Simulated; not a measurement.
# CmO2, PBE +U: a self-consistent calculation at fixed positions

Program: an electronic-structure code (development build), plane waves with its own PAW datasets. The cell is a known structure type with other elements put in, at an estimated volume. It was generated, and needn't be a real material.

## Input

Lengths are in Å, energies in eV and positions fractional. Keys for the starting density, mixing and convergence are left out.

```yaml
crystal:
  lattice:
    - [0.0, 2.70024172, 2.70024172]
    - [2.70024172, 0.0, 2.70024172]
    - [2.70024172, 2.70024172, 0.0]
  atoms:
    - { symbol: Cm, position: [0.0, 0.0, 0.0], spin: 6.0 }
    - { symbol: O, position: [0.25, 0.25, 0.25] }
    - { symbol: O, position: [0.75, 0.75, 0.75] }
kpoints:
  mp_grid: { grid: [6, 6, 6], shift: [0.0, 0.0, 0.0] }
magnetization:
  spin_polarized: true
scf:
  occupations: { method: fermi_dirac, width: 0.0258 }
hamiltonian:
  pseudopotentials: { kind: paw }
  xc: pbe
  hubbard:
    projectors: all-electron-ortho-atomic
    sites: [{ species: Cm, l: f, u_eff: 2.22 }]
basis:
  ecutwfc: 420
```

## Result

- Free energy: -17331.9195 eV per cell, -5777.3065 eV per atom (its zero depends on the PAW datasets)
- Energy extrapolated to zero smearing: -17331.9182 eV per cell
- Valence electrons: 30
- k-points at the start of the run: 16
- Spin: collinear
- Total spin moment of the cell: about 6.0 μB

Electrons near each atom are the smooth valence density's integral over a sphere (radii in Å: Cm 1.40, O 0.95). The spheres may overlap, only waves up to 11 Å⁻¹ are summed, and the values aren't ionic charges. The spin moments are the program's own, from other spheres that don't overlap.

| Atom | Electrons | Spin moment, μB |
|---|---|---|
| Cm 1 | 15.47 | 5.97 |
| O 2 | 5.68 | -0.23 |
| O 3 | 5.68 | -0.23 |

Eigenvalues of the Hubbard occupation matrices (spin up; spin down):

- Cm 1 5f: 0.73 0.97 0.97 0.97 1.00 1.00 1.00; 0.02 0.02 0.02 0.04 0.04 0.04 0.10

Long-wave Fourier components of the smooth valence density, as its integral over the cell times exp(-iG·r), in electrons:

| h k l | d, Å | Re | Im |
|---|---|---|---|
| 0 1 0 | 3.118 | 9.94 | 0.00 |
| 1 0 0 | 3.118 | 9.94 | 0.00 |
| 0 0 1 | 3.118 | 9.94 | 0.00 |
| 1 1 1 | 3.118 | 9.94 | 0.00 |
| 0 1 1 | 2.700 | 0.09 | 0.00 |
| 1 0 1 | 2.700 | 0.09 | 0.00 |
| 1 1 0 | 2.700 | 0.09 | 0.00 |
| 1 -1 0 | 1.909 | 10.6 | 0.00 |
| 1 2 1 | 1.909 | 10.6 | 0.00 |
| 2 1 1 | 1.909 | 10.6 | 0.00 |
| 0 1 -1 | 1.909 | 10.6 | 0.00 |
| 1 0 -1 | 1.909 | 10.6 | 0.00 |
| 1 1 2 | 1.909 | 10.6 | 0.00 |
| 0 2 1 | 1.628 | 3.40 | 0.00 |

This state isn't known to be the ground state. An open f shell has many self-consistent states, and a run often ends in a higher one.
